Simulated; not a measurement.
# Rb2Au2O4, r2SCANh: a self-consistent calculation at fixed positions

Program: an electronic-structure code (development build), plane waves with its own PAW datasets. The cell is strained, with displaced atoms. It was generated, and needn't be a real material. It carries a charge of -2 e.

## Input

Lengths are in Å, energies in eV and positions fractional. Keys for the starting density, mixing and convergence are left out.

```yaml
crystal:
  lattice:
    - [4.481278, 0.009513, 0.049125]
    - [2.22781, -6.22986, -0.073678]
    - [-0.064207, -0.095205, -5.944936]
  atoms:
    - { symbol: Rb, position: [0.301301, 0.372594, 0.735111] }
    - { symbol: Rb, position: [0.70641, 0.61623, 0.254729] }
    - { symbol: Au, position: [0.965996, 0.989036, 0.74871] }
    - { symbol: Au, position: [0.976995, 0.0111, 0.233372] }
    - { symbol: O, position: [0.104416, 0.773572, 0.030276] }
    - { symbol: O, position: [0.901643, 0.249109, 0.503565] }
    - { symbol: O, position: [0.893365, 0.244489, 0.008732] }
    - { symbol: O, position: [0.130817, 0.782534, 0.506585] }
kpoints:
  mp_grid: { grid: [3, 2, 2], shift: [0, 0, 0] }
magnetization:
  spin_polarized: false
scf:
  occupations: { method: methfessel_paxton, width: 0.0249 }
hamiltonian:
  pseudopotentials: { kind: paw }
  xc: r2scanh
total_charge: -2
basis:
  ecutwfc: 500
```

## Result

The hybrid ran on the mesh above. Its free energy and density were then corrected to a 4×3×3 mesh, by adding the change that an r2SCAN run showed between the two meshes.

- Free energy: -35132.7981 eV per cell, -4391.5998 eV per atom (its zero depends on the PAW datasets)
- Valence electrons: 82
- k-points at the start of the run: 8
- Spin: not polarised

Electrons near each atom are the smooth valence density's integral over a sphere (radii in Å: Rb 1.40, Au 1.40, O 0.95). The spheres may overlap, only waves up to 11 Å⁻¹ are summed, and the values aren't ionic charges.

| Atom | Electrons |
|---|---|
| Rb 1 | 7.57 |
| Rb 2 | 7.58 |
| Au 3 | 18.20 |
| Au 4 | 18.35 |
| O 5 | 5.73 |
| O 6 | 5.65 |
| O 7 | 5.70 |
| O 8 | 5.70 |

Long-wave Fourier components of the smooth valence density, as the integral over the cell of the density times exp(-iG·r), in electrons:

| h k l | d, Å | Re | Im |
|---|---|---|---|
| 0 1 0 | 6.232 | 25.3 | -0.60 |
| 0 0 1 | 5.942 | 0.56 | -0.92 |
| 0 1 1 | 4.370 | 8.69 | 0.54 |
| 0 1 -1 | 4.234 | -5.00 | -0.24 |
| 1 0 0 | 4.221 | 41.8 | 4.62 |
| 1 1 0 | 4.211 | 38.4 | 3.18 |
| 1 0 -1 | 3.493 | -6.53 | 2.29 |
| 1 1 -1 | 3.452 | 12.2 | 1.87 |
| 1 1 1 | 3.420 | -9.91 | -0.12 |
| 1 0 1 | 3.392 | 9.74 | 0.35 |
| 0 2 0 | 3.116 | 6.08 | 2.85 |
| 1 -1 0 | 3.052 | 20.3 | 3.56 |
| 1 2 0 | 3.041 | 19.4 | 6.80 |
| 0 0 2 | 2.971 | -13.5 | -5.84 |

This state isn't known to be the ground state.
